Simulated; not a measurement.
# Zn2Ag2F6, LDA with spin-orbit coupling: a self-consistent calculation at fixed positions

Program: an electronic-structure code (development build), plane waves with its own PAW datasets. The cell is strained, with displaced atoms. It was generated, and needn't be a real material.

## Input

Lengths are in Å, energies in eV and positions fractional. Keys for the starting density, mixing and convergence are left out.

```yaml
crystal:
  lattice:
    - [7.372771, 0.035489, -0.135883]
    - [0.017745, 3.708564, 0.006105]
    - [-0.067941, 0.006105, 3.888247]
  atoms:
    - { symbol: Zn, position: [0.255206, 0.536588, 0.465111] }
    - { symbol: Zn, position: [0.766265, 0.495033, 0.556405] }
    - { symbol: Ag, position: [0.00428, 0.9561, 0.011948] }
    - { symbol: Ag, position: [0.486698, 0.067676, 0.997322] }
    - { symbol: F, position: [0.284277, 0.536427, 0.980776] }
    - { symbol: F, position: [0.718107, 0.560127, 0.989403] }
    - { symbol: F, position: [0.015178, 0.458626, 0.516446] }
    - { symbol: F, position: [0.510831, 0.507743, 0.495741] }
    - { symbol: F, position: [0.255745, 0.043584, 0.493581] }
    - { symbol: F, position: [0.753816, 0.013589, 0.434488] }
kpoints:
  mp_grid: { grid: [3, 5, 5], shift: [0.5, 0.0, 0.0] }
magnetization:
  noncollinear: true
  spin_orbit: true
scf:
  occupations: { method: gaussian, width: 0.027 }
hamiltonian:
  pseudopotentials: { kind: paw_fr }
  xc: lda
basis:
  ecutwfc: 420
```

## Result

- Free energy: -26174.3546 eV per cell, -2617.4355 eV per atom (its zero depends on the PAW datasets)
- Energy extrapolated to zero smearing: -26174.3546 eV per cell
- Valence electrons: 104
- k-points at the start of the run: 38
- Spin: spinor wavefunctions, with every site's spin moment under 0.01 μB

Electrons near each atom are the smooth valence density's integral over a sphere (radii in Å: Zn 1.40, Ag 1.40, F 0.96). The spheres may overlap, only waves up to 11 Å⁻¹ are summed, and the values aren't ionic charges.

| Atom | Electrons |
|---|---|
| Zn 1 | 12.99 |
| Zn 2 | 12.95 |
| Ag 3 | 17.78 |
| Ag 4 | 17.90 |
| F 5 | 6.74 |
| F 6 | 6.76 |
| F 7 | 6.77 |
| F 8 | 6.76 |
| F 9 | 6.77 |
| F 10 | 6.74 |

Long-wave Fourier components of the smooth valence density, as its integral over the cell times exp(-iG·r), in electrons:

| h k l | d, Å | Re | Im |
|---|---|---|---|
| 1 0 0 | 7.369 | -2.16 | -2.12 |
| 0 0 1 | 3.886 | -0.37 | -0.71 |
| 0 1 0 | 3.708 | -2.75 | 0.00 |
| 2 0 0 | 3.684 | -0.88 | 3.03 |
| 1 0 -1 | 3.490 | -0.24 | -0.05 |
| 1 0 1 | 3.388 | -5.41 | -0.85 |
| 1 1 0 | 3.326 | 2.38 | 5.76 |
| 1 -1 0 | 3.300 | 2.56 | -7.74 |
| 2 0 -1 | 2.723 | 29.2 | 0.40 |
| 0 1 1 | 2.688 | 27.9 | -2.56 |
| 0 1 -1 | 2.678 | 27.0 | 7.95 |
| 2 0 1 | 2.627 | 27.5 | 0.58 |
| 2 1 0 | 2.627 | 26.7 | -4.02 |
| 2 -1 0 | 2.601 | 24.4 | 6.07 |

This state isn't known to be the ground state.
